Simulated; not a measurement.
# Pb9Tb4, r2SCAN: a self-consistent calculation at fixed positions

Program: an electronic-structure code (development build), plane waves with its own PAW datasets. The system is an isolated atom, molecule or cluster in a periodic box.

## Input

Lengths are in Å, energies in eV and positions fractional. Keys for the starting density, mixing and convergence are left out.

```yaml
crystal:
  lattice:
    - [13.713297, 0.0, 0.0]
    - [0.0, 13.713297, 0.0]
    - [0.0, 0.0, 13.713297]
  atoms:
    - { symbol: Pb, position: [0.324469947, 0.5, 0.324469947] }
    - { symbol: Pb, position: [0.5, 0.324469947, 0.324469947] }
    - { symbol: Pb, position: [0.324469947, 0.5, 0.675530053] }
    - { symbol: Pb, position: [0.5, 0.324469947, 0.675530053] }
    - { symbol: Pb, position: [0.5, 0.5, 0.5] }
    - { symbol: Tb, position: [0.324469947, 0.324469947, 0.5] }
    - { symbol: Pb, position: [0.5, 0.675530053, 0.324469947] }
    - { symbol: Pb, position: [0.5, 0.675530053, 0.675530053] }
    - { symbol: Tb, position: [0.324469947, 0.675530053, 0.5] }
    - { symbol: Pb, position: [0.675530053, 0.5, 0.324469947] }
    - { symbol: Pb, position: [0.675530053, 0.5, 0.675530053] }
    - { symbol: Tb, position: [0.675530053, 0.324469947, 0.5] }
    - { symbol: Tb, position: [0.675530053, 0.675530053, 0.5] }
kpoints:
  mp_grid: { grid: [1, 1, 1], shift: [0.0, 0.0, 0.0] }
magnetization:
  spin_polarized: false
scf:
  occupations: { method: fermi_dirac }
hamiltonian:
  pseudopotentials: { kind: paw }
  xc: r2scan
basis:
  ecutwfc: 500
```

## Result

- Free energy: -147085.4943 eV per cell, -11314.2688 eV per atom (its zero depends on the PAW datasets)
- Energy extrapolated to zero smearing: -147084.8967 eV per cell
- Valence electrons: 202
- k-points at the start of the run: 1
- Spin: not polarised

Electrons near each atom are the smooth valence density's integral over a sphere (radii in Å: Pb 1.40, Tb 1.40). The spheres may overlap, only waves up to 11 Å⁻¹ are summed, and the values aren't ionic charges.

| Atom | Electrons |
|---|---|
| Pb 1 | 11.96 |
| Pb 2 | 11.96 |
| Pb 3 | 11.96 |
| Pb 4 | 11.96 |
| Pb 5 | 12.04 |
| Tb 6 | 16.71 |
| Pb 7 | 11.96 |
| Pb 8 | 11.96 |
| Tb 9 | 16.71 |
| Pb 10 | 11.96 |
| Pb 11 | 11.96 |
| Tb 12 | 16.71 |
| Tb 13 | 16.71 |

Long-wave Fourier components of the smooth valence density, as its integral over the cell times exp(-iG·r), in electrons:

| h k l | d, Å | Re | Im |
|---|---|---|---|
| 0 0 1 | 13.713 | -135 | 0.00 |
| 0 1 0 | 13.713 | -126 | 0.00 |
| 1 0 0 | 13.713 | -126 | 0.00 |
| 0 1 1 | 9.697 | 79.6 | 0.00 |
| 0 1 -1 | 9.697 | 79.6 | 0.00 |
| 1 0 1 | 9.697 | 79.6 | 0.00 |
| 1 0 -1 | 9.697 | 79.6 | 0.00 |
| 1 1 0 | 9.697 | 74.7 | 0.00 |
| 1 -1 0 | 9.697 | 74.7 | 0.00 |
| 1 1 1 | 7.917 | -47.2 | 0.00 |
| 1 1 -1 | 7.917 | -47.2 | 0.00 |
| 1 -1 1 | 7.917 | -47.2 | 0.00 |
| 1 -1 -1 | 7.917 | -47.2 | 0.00 |
| 0 0 2 | 6.857 | 20.8 | 0.00 |

This state isn't known to be the ground state.
